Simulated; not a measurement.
# Li16Cl15, PBE: a self-consistent calculation at fixed positions

Program: an electronic-structure code (development build), plane waves with its own PAW datasets. The cell is a crystal's, with a point defect. It was generated, and needn't be a real material.

## Input

Lengths are in Å, energies in eV and positions fractional. Keys for the starting density, mixing and convergence are left out.

```yaml
crystal:
  lattice:
    - [-5.18774585, 5.18774585, 5.18774585]
    - [5.18774585, -5.18774585, 5.18774585]
    - [5.18774585, 5.18774585, -5.18774585]
  atoms:
    - { symbol: Li, position: [0.001394576, 0.001394576, 0.0], spin: 0.1667 }
    - { symbol: Li, position: [0.001394576, 0.25, 0.751394576], spin: 0.1667 }
    - { symbol: Li, position: [0.0, 0.5, 0.5] }
    - { symbol: Li, position: [0.0, 0.75, 0.25] }
    - { symbol: Li, position: [0.25, 0.001394576, 0.751394576], spin: 0.1667 }
    - { symbol: Li, position: [0.25, 0.25, 0.5] }
    - { symbol: Li, position: [0.25, 0.498605424, 0.248605424], spin: 0.1667 }
    - { symbol: Li, position: [0.25, 0.75, 0.0] }
    - { symbol: Li, position: [0.5, 0.0, 0.5] }
    - { symbol: Li, position: [0.498605424, 0.25, 0.248605424], spin: 0.1667 }
    - { symbol: Li, position: [0.498605424, 0.498605424, 0.0], spin: 0.1667 }
    - { symbol: Li, position: [0.5, 0.75, 0.75] }
    - { symbol: Li, position: [0.75, 0.0, 0.25] }
    - { symbol: Li, position: [0.75, 0.25, 0.0] }
    - { symbol: Li, position: [0.75, 0.5, 0.75] }
    - { symbol: Li, position: [0.75, 0.75, 0.5] }
    - { symbol: Cl, position: [0.5, 0.5, 0.5] }
    - { symbol: Cl, position: [0.5, 0.75, 0.25] }
    - { symbol: Cl, position: [0.5, 0.0, 0.0] }
    - { symbol: Cl, position: [0.5, 0.25, 0.75] }
    - { symbol: Cl, position: [0.75, 0.5, 0.25] }
    - { symbol: Cl, position: [0.75, 0.75, 0.0] }
    - { symbol: Cl, position: [0.75, 0.0, 0.75] }
    - { symbol: Cl, position: [0.75, 0.25, 0.5] }
    - { symbol: Cl, position: [0.0, 0.5, 0.0] }
    - { symbol: Cl, position: [0.0, 0.75, 0.75] }
    - { symbol: Cl, position: [0.0, 0.0, 0.5] }
    - { symbol: Cl, position: [0.0, 0.25, 0.25] }
    - { symbol: Cl, position: [0.25, 0.5, 0.75] }
    - { symbol: Cl, position: [0.25, 0.75, 0.5] }
    - { symbol: Cl, position: [0.25, 0.0, 0.25] }
kpoints:
  mp_grid: { grid: [3, 3, 3], shift: [0.0, 0.0, 0.0] }
magnetization:
  spin_polarized: true
scf:
  occupations: { method: gaussian, width: 0.0164 }
hamiltonian:
  pseudopotentials: { kind: paw }
  xc: pbe
basis:
  ecutwfc: 420
```

## Result

- Free energy: -19521.3054 eV per cell, -629.7195 eV per atom (its zero depends on the PAW datasets)
- Energy extrapolated to zero smearing: -19521.3054 eV per cell
- Valence electrons: 153
- k-points at the start of the run: 4
- Spin: collinear
- Total spin moment of the cell: about -1.0 μB

Electrons near each atom are the smooth valence density's integral over a sphere (radii in Å: Li 1.40, Cl 1.28). The spheres may overlap, only waves up to 11 Å⁻¹ are summed, and the values aren't ionic charges. The spin moments are the program's own, from other spheres that don't overlap.

| Atom | Electrons | Spin moment, μB |
|---|---|---|
| Li 1 | 2.53 | -0.02 |
| Li 2 | 2.53 | -0.02 |
| Li 3 | 2.59 | 0.00 |
| Li 4 | 2.59 | 0.00 |
| Li 5 | 2.53 | -0.02 |
| Li 6 | 2.59 | 0.00 |
| Li 7 | 2.53 | -0.02 |
| Li 8 | 2.59 | 0.00 |
| Li 9 | 2.59 | 0.00 |
| Li 10 | 2.53 | -0.02 |
| Li 11 | 2.53 | -0.02 |
| Li 12 | 2.59 | 0.00 |
| Li 13 | 2.59 | 0.00 |
| Li 14 | 2.59 | 0.00 |
| Li 15 | 2.59 | 0.00 |
| Li 16 | 2.59 | 0.00 |
| Cl 17 | 6.26 | -0.01 |
| Cl 18 | 6.26 | -0.01 |
| Cl 19 | 6.26 | -0.01 |
| Cl 20 | 6.26 | -0.01 |
| Cl 21 | 6.26 | -0.01 |
| Cl 22 | 6.26 | 0.00 |
| Cl 23 | 6.26 | -0.01 |
| Cl 24 | 6.26 | 0.00 |
| Cl 25 | 6.26 | -0.01 |
| Cl 26 | 6.26 | -0.01 |
| Cl 27 | 6.26 | -0.01 |
| Cl 28 | 6.26 | -0.01 |
| Cl 29 | 6.26 | -0.01 |
| Cl 30 | 6.26 | 0.00 |
| Cl 31 | 6.26 | -0.01 |

Long-wave Fourier components of the smooth valence density, as its integral over the cell times exp(-iG·r), in electrons:

| h k l | d, Å | Re | Im |
|---|---|---|---|
| 0 0 1 | 7.337 | -6.13 | 0.00 |
| 0 1 0 | 7.337 | 0.00 | 6.13 |
| 0 1 -1 | 7.337 | 0.00 | 6.13 |
| 1 0 0 | 7.337 | 0.00 | 6.13 |
| 1 0 -1 | 7.337 | 0.00 | 6.13 |
| 1 -1 0 | 7.337 | -6.13 | 0.00 |
| 1 1 -1 | 5.188 | 5.53 | 0.00 |
| 1 -1 1 | 5.188 | -5.53 | 0.00 |
| 1 -1 -1 | 5.188 | -5.53 | 0.00 |
| 0 1 1 | 4.236 | 0.00 | 4.86 |
| 0 1 -2 | 4.236 | 0.00 | 4.86 |
| 0 2 -1 | 4.236 | 4.86 | 0.00 |
| 1 0 1 | 4.236 | 0.00 | 4.86 |
| 1 0 -2 | 4.236 | 0.00 | 4.86 |

This state isn't known to be the ground state.
